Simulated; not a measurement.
# F6Mo2, PBE: a self-consistent calculation at fixed positions

Program: an electronic-structure code (development build), plane waves with its own PAW datasets. The cell is a known structure type with other elements put in, at an estimated volume. It was generated, and needn't be a real material.

## Input

Lengths are in Å, energies in eV and positions fractional. Keys for the starting density, mixing and convergence are left out.

```yaml
crystal:
  lattice:
    - [5.482758, 0.0, 0.0]
    - [-2.741379, 4.748209, 0.0]
    - [-2.741379, 1.582733, 4.588341]
  atoms:
    - { symbol: F, position: [0.8103, 0.75, 0.75] }
    - { symbol: F, position: [0.25, 0.3103, 0.75] }
    - { symbol: F, position: [0.6897, 0.1897, 0.75] }
    - { symbol: F, position: [0.1897, 0.25, 0.25] }
    - { symbol: F, position: [0.75, 0.6897, 0.25] }
    - { symbol: F, position: [0.3103, 0.8103, 0.25] }
    - { symbol: Mo, position: [0.0, 0.0, 0.0] }
    - { symbol: Mo, position: [0.5, 0.5, 0.5] }
kpoints:
  mp_grid: { grid: [4, 4, 4], shift: [0.0, 0.0, 0.5] }
magnetization:
  spin_polarized: false
scf:
  occupations: { method: gaussian, width: 0.2746 }
  lower_state_search: "off"
hamiltonian:
  pseudopotentials: { kind: paw }
  xc: pbe
basis:
  ecutwfc: 420
```

## Result

- Free energy: -14761.5981 eV per cell, -1845.1998 eV per atom (its zero depends on the PAW datasets)
- Energy extrapolated to zero smearing: -14761.4438 eV per cell
- Valence electrons: 70
- k-points at the start of the run: 10
- Spin: not polarised

Electrons near each atom are the smooth valence density's integral over a sphere (radii in Å: F 0.96, Mo 1.40). The spheres may overlap, only waves up to 11 Å⁻¹ are summed, and the values aren't ionic charges.

| Atom | Electrons |
|---|---|
| F 1 | 6.78 |
| F 2 | 6.78 |
| F 3 | 6.78 |
| F 4 | 6.78 |
| F 5 | 6.78 |
| F 6 | 6.78 |
| Mo 7 | 13.18 |
| Mo 8 | 13.18 |

Long-wave Fourier components of the smooth valence density, as its integral over the cell times exp(-iG·r), in electrons:

| h k l | d, Å | Re | Im |
|---|---|---|---|
| 0 1 1 | 3.908 | 29.3 | 0.00 |
| 1 0 -1 | 3.908 | 29.3 | 0.00 |
| 1 -1 0 | 3.908 | 29.3 | 0.00 |
| 0 1 -1 | 2.786 | 5.23 | 0.00 |
| 1 0 1 | 2.786 | 5.23 | 0.00 |
| 1 -1 -2 | 2.786 | 5.23 | 0.00 |
| 1 1 0 | 2.741 | 2.24 | 0.00 |
| 1 -2 -1 | 2.741 | 2.24 | 0.00 |
| 2 -1 -1 | 2.741 | 2.24 | 0.00 |
| 1 1 1 | 2.353 | -13.2 | 0.00 |
| 1 1 -1 | 2.353 | 13.2 | 0.00 |
| 1 -2 0 | 2.353 | -13.2 | 0.00 |
| 1 -2 -2 | 2.353 | 13.2 | 0.00 |
| 2 -1 0 | 2.353 | 13.2 | 0.00 |

This state isn't known to be the ground state.
